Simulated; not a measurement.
# Al4O8H4, r2SCAN: a self-consistent calculation at fixed positions

Program: an electronic-structure code (development build), plane waves with its own PAW datasets. The cell matches entry 9010885 of the Crystallography Open Database, at 0.991 times its volume per atom.

## Input

Lengths are in Å, energies in eV and positions fractional. Keys for the starting density, mixing and convergence are left out.

```yaml
crystal:
  lattice:
    - [4.314325, 0.0, 0.0]
    - [0.0, 9.306502, 0.0]
    - [0.0, 0.0, 2.809096]
  atoms:
    - { symbol: Al, position: [0.0452, 0.8568, 0.25] }
    - { symbol: Al, position: [0.9548, 0.1432, 0.75] }
    - { symbol: Al, position: [0.5452, 0.6432, 0.75] }
    - { symbol: Al, position: [0.4548, 0.3568, 0.25] }
    - { symbol: O, position: [0.708, 0.198, 0.25] }
    - { symbol: O, position: [0.292, 0.802, 0.75] }
    - { symbol: O, position: [0.208, 0.302, 0.75] }
    - { symbol: O, position: [0.792, 0.698, 0.25] }
    - { symbol: O, position: [0.2008, 0.054, 0.25] }
    - { symbol: O, position: [0.7992, 0.946, 0.75] }
    - { symbol: O, position: [0.7008, 0.446, 0.75] }
    - { symbol: O, position: [0.2992, 0.554, 0.25] }
    - { symbol: H, position: [0.38, 0.11, 0.25] }
    - { symbol: H, position: [0.62, 0.89, 0.75] }
    - { symbol: H, position: [0.88, 0.39, 0.75] }
    - { symbol: H, position: [0.12, 0.61, 0.25] }
kpoints:
  mp_grid: { grid: [4, 2, 6], shift: [0.0, 0.0, 0.0] }
magnetization:
  spin_polarized: false
scf:
  occupations: { method: fermi_dirac }
  lower_state_search: "off"
hamiltonian:
  pseudopotentials: { kind: paw }
  xc: r2scan
basis:
  ecutwfc: 500
```

## Result

- Free energy: -6792.0975 eV per cell, -424.5061 eV per atom (its zero depends on the PAW datasets)
- Energy extrapolated to zero smearing: -6792.0975 eV per cell
- Valence electrons: 64
- k-points at the start of the run: 24
- Spin: not polarised

Electrons near each atom are the smooth valence density's integral over a sphere (radii in Å: Al 1.40, O 0.95, H 0.66). The spheres may overlap, only waves up to 11 Å⁻¹ are summed, and the values aren't ionic charges.

| Atom | Electrons |
|---|---|
| Al 1 | 4.09 |
| Al 2 | 4.09 |
| Al 3 | 4.09 |
| Al 4 | 4.09 |
| O 5 | 5.96 |
| O 6 | 5.96 |
| O 7 | 5.96 |
| O 8 | 5.96 |
| O 9 | 6.10 |
| O 10 | 6.10 |
| O 11 | 6.10 |
| O 12 | 6.10 |
| H 13 | 1.18 |
| H 14 | 1.18 |
| H 15 | 1.18 |
| H 16 | 1.18 |

Long-wave Fourier components of the smooth valence density, as its integral over the cell times exp(-iG·r), in electrons:

| h k l | d, Å | Re | Im |
|---|---|---|---|
| 0 2 0 | 4.653 | -1.24 | 0.00 |
| 1 1 0 | 3.914 | 5.07 | 0.00 |
| 1 -1 0 | 3.914 | 5.07 | 0.00 |
| 1 2 0 | 3.164 | -0.93 | 0.00 |
| 1 -2 0 | 3.164 | 0.93 | 0.00 |
| 1 3 0 | 2.519 | 5.97 | 0.00 |
| 1 -3 0 | 2.519 | 5.97 | 0.00 |
| 0 2 1 | 2.405 | -20.3 | 0.00 |
| 0 2 -1 | 2.405 | 20.3 | 0.00 |
| 1 0 1 | 2.354 | -0.85 | 0.00 |
| 1 0 -1 | 2.354 | 0.85 | 0.00 |
| 0 4 0 | 2.327 | 5.35 | 0.00 |
| 1 1 1 | 2.282 | 2.90 | 0.00 |
| 1 1 -1 | 2.282 | -2.90 | 0.00 |

This state isn't known to be the ground state.
